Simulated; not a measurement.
# Dy2As4Cu2, PBE +U: a self-consistent calculation at fixed positions

Program: an electronic-structure code (development build), plane waves with its own PAW datasets. The cell is strained, with displaced atoms. It was generated, and needn't be a real material.

## Input

Lengths are in Å, energies in eV and positions fractional. Keys for the starting density, mixing and convergence are left out.

```yaml
crystal:
  lattice:
    - [3.941003, -0.010374, -0.002513]
    - [-0.010374, 3.947179, 0.01339]
    - [-0.006372, 0.033947, 10.015804]
  atoms:
    - { symbol: Dy, position: [0.255105, 0.253315, 0.24264], spin: 5.0 }
    - { symbol: Dy, position: [0.76717, 0.754961, 0.761654], spin: 5.0 }
    - { symbol: As, position: [0.744456, 0.237178, 0.99363] }
    - { symbol: As, position: [0.245573, 0.767421, 0.999213] }
    - { symbol: As, position: [0.732234, 0.754053, 0.336749] }
    - { symbol: As, position: [0.244514, 0.269414, 0.655329] }
    - { symbol: Cu, position: [0.752812, 0.239527, 0.501215], spin: 1.0 }
    - { symbol: Cu, position: [0.249396, 0.755982, 0.504133], spin: 1.0 }
kpoints:
  mp_grid: { grid: [5, 5, 2], shift: [0.5, 0.5, 0.5] }
magnetization:
  spin_polarized: true
scf:
  occupations: { method: fermi_dirac }
  lower_state_search: full
hamiltonian:
  pseudopotentials: { kind: paw }
  xc: pbe
  hubbard:
    projectors: all-electron-ortho-atomic
    sites:
      - { species: Cu, l: d, u_eff: 4.02 }
      - { species: Dy, l: f, u_eff: 2.2 }
basis:
  ecutwfc: 420
```

## Result

- Free energy: -53890.1984 eV per cell, -6736.2748 eV per atom (its zero depends on the PAW datasets)
- Energy extrapolated to zero smearing: -53890.1295 eV per cell
- Valence electrons: 138
- k-points at the start of the run: 25
- Spin: collinear
- Total spin moment of the cell: about 0.0 μB

Electrons near each atom are the smooth valence density's integral over a sphere (radii in Å: Dy 1.40, As 1.40, Cu 1.40). The spheres may overlap, only waves up to 11 Å⁻¹ are summed, and the values aren't ionic charges. The spin moments are the program's own, from other spheres that don't overlap.

| Atom | Electrons | Spin moment, μB |
|---|---|---|
| Dy 1 | 17.74 | -4.85 |
| Dy 2 | 17.75 | 4.86 |
| As 3 | 13.96 | 0.00 |
| As 4 | 13.95 | 0.00 |
| As 5 | 14.26 | 0.01 |
| As 6 | 14.30 | -0.01 |
| Cu 7 | 18.63 | 0.00 |
| Cu 8 | 18.64 | 0.00 |

Long-wave Fourier components of the smooth valence density, as its integral over the cell times exp(-iG·r), in electrons:

| h k l | d, Å | Re | Im |
|---|---|---|---|
| 0 0 1 | 10.016 | -21.5 | 0.85 |
| 0 0 2 | 5.008 | 16.4 | 0.35 |
| 0 1 0 | 3.947 | 2.92 | 0.08 |
| 1 0 0 | 3.941 | 0.48 | -0.14 |
| 0 1 1 | 3.681 | -8.08 | 0.18 |
| 1 0 -1 | 3.669 | 9.45 | -2.53 |
| 1 0 1 | 3.666 | -9.22 | 4.28 |
| 0 1 -1 | 3.664 | 10.4 | 1.37 |
| 0 0 3 | 3.338 | 7.24 | 4.78 |
| 0 1 2 | 3.110 | -16.7 | 0.66 |
| 1 0 -2 | 3.099 | 22.6 | 0.38 |
| 1 0 2 | 3.095 | -23.2 | -1.90 |
| 0 1 -2 | 3.090 | 24.0 | -2.37 |
| 1 -1 0 | 2.796 | -4.63 | 1.49 |

This state isn't known to be the ground state. An open f shell has many self-consistent states, and a run often ends in a higher one.
